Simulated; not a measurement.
# HoBaFe2O5, r2SCAN: a self-consistent calculation at fixed positions

Program: an electronic-structure code (development build), plane waves with its own PAW datasets. The cell is a slab in vacuum. It was generated, and needn't be a real material.

## Input

Lengths are in Å, energies in eV and positions fractional. Keys for the starting density, mixing and convergence are left out.

```yaml
crystal:
  lattice:
    - [5.64919, 0.0, 0.0]
    - [2.444161, 8.39224, 0.0]
    - [0.0, 0.0, 19.33138418]
  atoms:
    - { symbol: Ho, position: [0.184899, 0.552631, 0.48508482] }
    - { symbol: Ba, position: [0.363314, 0.091883, 0.5603005] }
    - { symbol: Fe, position: [0.543933, 0.750497, 0.44874859] }
    - { symbol: Fe, position: [0.773839, 0.306893, 0.51224931] }
    - { symbol: O, position: [0.884334, 0.101491, 0.55093583] }
    - { symbol: O, position: [0.791754, 0.764297, 0.51802273] }
    - { symbol: O, position: [0.56015, 0.323027, 0.4396995] }
    - { symbol: O, position: [0.316315, 0.760588, 0.51722965] }
    - { symbol: O, position: [0.051514, 0.311581, 0.44217245] }
kpoints:
  mp_grid: { grid: [4, 2, 1], shift: [0.5, 0.0, 0.0] }
magnetization:
  spin_polarized: false
scf:
  occupations: { method: fermi_dirac, width: 0.1354 }
  lower_state_search: standard
hamiltonian:
  pseudopotentials: { kind: paw }
  xc: r2scan
efield:
  axis: 3
  dipole_correction: true
basis:
  ecutwfc: 500
```

## Result

- Free energy: -29098.6769 eV per cell, -3233.1863 eV per atom (its zero depends on the PAW datasets)
- Energy extrapolated to zero smearing: -29098.1029 eV per cell
- Valence electrons: 93
- k-points at the start of the run: 4
- Spin: not polarised

Electrons near each atom are the smooth valence density's integral over a sphere (radii in Å: Ho 1.40, Ba 1.40, Fe 1.40, O 0.95). The spheres may overlap, only waves up to 11 Å⁻¹ are summed, and the values aren't ionic charges.

| Atom | Electrons |
|---|---|
| Ho 1 | 18.76 |
| Ba 2 | 7.26 |
| Fe 3 | 15.60 |
| Fe 4 | 15.86 |
| O 5 | 5.52 |
| O 6 | 5.46 |
| O 7 | 5.47 |
| O 8 | 5.58 |
| O 9 | 5.41 |

Long-wave Fourier components of the smooth valence density, as its integral over the cell times exp(-iG·r), in electrons:

| h k l | d, Å | Re | Im |
|---|---|---|---|
| 0 0 1 | 19.331 | -89.1 | -3.41 |
| 0 0 2 | 9.666 | 78.3 | 6.45 |
| 0 1 0 | 8.392 | -15.7 | 0.08 |
| 0 1 1 | 7.698 | 19.5 | 6.42 |
| 0 1 -1 | 7.698 | 12.3 | -7.62 |
| 0 0 3 | 6.444 | -62.9 | -8.72 |
| 0 1 2 | 6.337 | -23.0 | -10.8 |
| 0 1 -2 | 6.337 | -9.68 | 14.7 |
| 1 0 0 | 5.424 | -5.14 | 1.22 |
| 1 1 0 | 5.277 | 6.80 | -5.46 |
| 1 0 1 | 5.222 | 3.51 | 2.32 |
| 1 0 -1 | 5.222 | 5.11 | -4.72 |
| 0 1 3 | 5.111 | 25.6 | 12.8 |
| 0 1 -3 | 5.111 | 7.89 | -19.9 |

This state isn't known to be the ground state.
